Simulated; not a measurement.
# Fe2O7P2, a composed functional: a self-consistent calculation at fixed positions

Program: an electronic-structure code (development build), plane waves with its own PAW datasets. The cell is a slab in vacuum. It was generated, and needn't be a real material.

## Input

Lengths are in Å, energies in eV and positions fractional. Keys for the starting density, mixing and convergence are left out.

```yaml
crystal:
  lattice:
    - [5.339646, 0.0, 0.0]
    - [-0.735049, 4.406819, 0.0]
    - [0.0, 0.0, 16.175655]
  atoms:
    - { symbol: Fe, position: [0.331126, 0.40438, 0.063273] }
    - { symbol: O, position: [0.282844, 0.561511, 0.194259] }
    - { symbol: O, position: [0.571346, 0.15387, 0.136948] }
    - { symbol: O, position: [0.225188, 0.017174, 0.284327] }
    - { symbol: O, position: [0.67953, 0.719992, 0.044986] }
    - { symbol: O, position: [0.950552, 0.186057, 0.049149] }
    - { symbol: O, position: [0.852356, 0.83681, 0.174176] }
    - { symbol: P, position: [0.802038, 0.973766, 0.099455] }
    - { symbol: Fe, position: [0.52905, 0.304314, 0.260569] }
    - { symbol: O, position: [0.88981, 0.519816, 0.285827] }
    - { symbol: P, position: [0.087497, 0.725331, 0.225358] }
kpoints:
  mp_grid: { grid: [4, 4, 1], shift: [0.5, 0.0, 0.0] }
magnetization:
  spin_polarized: false
scf:
  occupations: { method: fermi_dirac, width: 0.0196 }
  lower_state_search: "off"
hamiltonian:
  pseudopotentials: { kind: paw }
  xc: { exchange: r2scan, correlation: pbe }
basis:
  ecutwfc: 500
```

## Result

- Free energy: -14462.7283 eV per cell, -1314.7935 eV per atom (its zero depends on the PAW datasets)
- Energy extrapolated to zero smearing: -14462.7283 eV per cell
- Valence electrons: 84
- k-points at the start of the run: 8
- Spin: not polarised

Electrons near each atom are the smooth valence density's integral over a sphere (radii in Å: Fe 1.40, O 0.95, P 1.39). The spheres may overlap, only waves up to 11 Å⁻¹ are summed, and the values aren't ionic charges.

| Atom | Electrons |
|---|---|
| Fe 1 | 14.95 |
| O 2 | 5.98 |
| O 3 | 5.78 |
| O 4 | 5.77 |
| O 5 | 5.95 |
| O 6 | 6.07 |
| O 7 | 6.23 |
| P 8 | 10.95 |
| Fe 9 | 15.32 |
| O 10 | 5.84 |
| P 11 | 8.62 |

Long-wave Fourier components of the smooth valence density, as the integral over the cell of the density times exp(-iG·r), in electrons:

| h k l | d, Å | Re | Im |
|---|---|---|---|
| 0 0 1 | 16.176 | 35.4 | -59.8 |
| 0 0 2 | 8.088 | -16.5 | -29.6 |
| 0 0 3 | 5.392 | 4.37 | 1.20 |
| 1 0 0 | 5.267 | -11.4 | -1.81 |
| 1 0 1 | 5.008 | -6.19 | 8.56 |
| 1 0 -1 | 5.008 | -3.36 | -9.17 |
| 1 0 2 | 4.413 | 4.07 | 5.31 |
| 1 0 -2 | 4.413 | 3.84 | -4.76 |
| 0 1 0 | 4.407 | -11.1 | -14.2 |
| 0 1 1 | 4.252 | -14.9 | 1.92 |
| 0 1 -1 | 4.252 | 4.85 | -12.0 |
| 0 0 4 | 4.044 | 17.0 | -22.6 |
| 0 1 2 | 3.870 | -1.71 | 4.11 |
| 0 1 -2 | 3.870 | 2.62 | -0.33 |

This state isn't known to be the ground state. Spin polarisation was switched off, and a magnetic state may lie much lower.
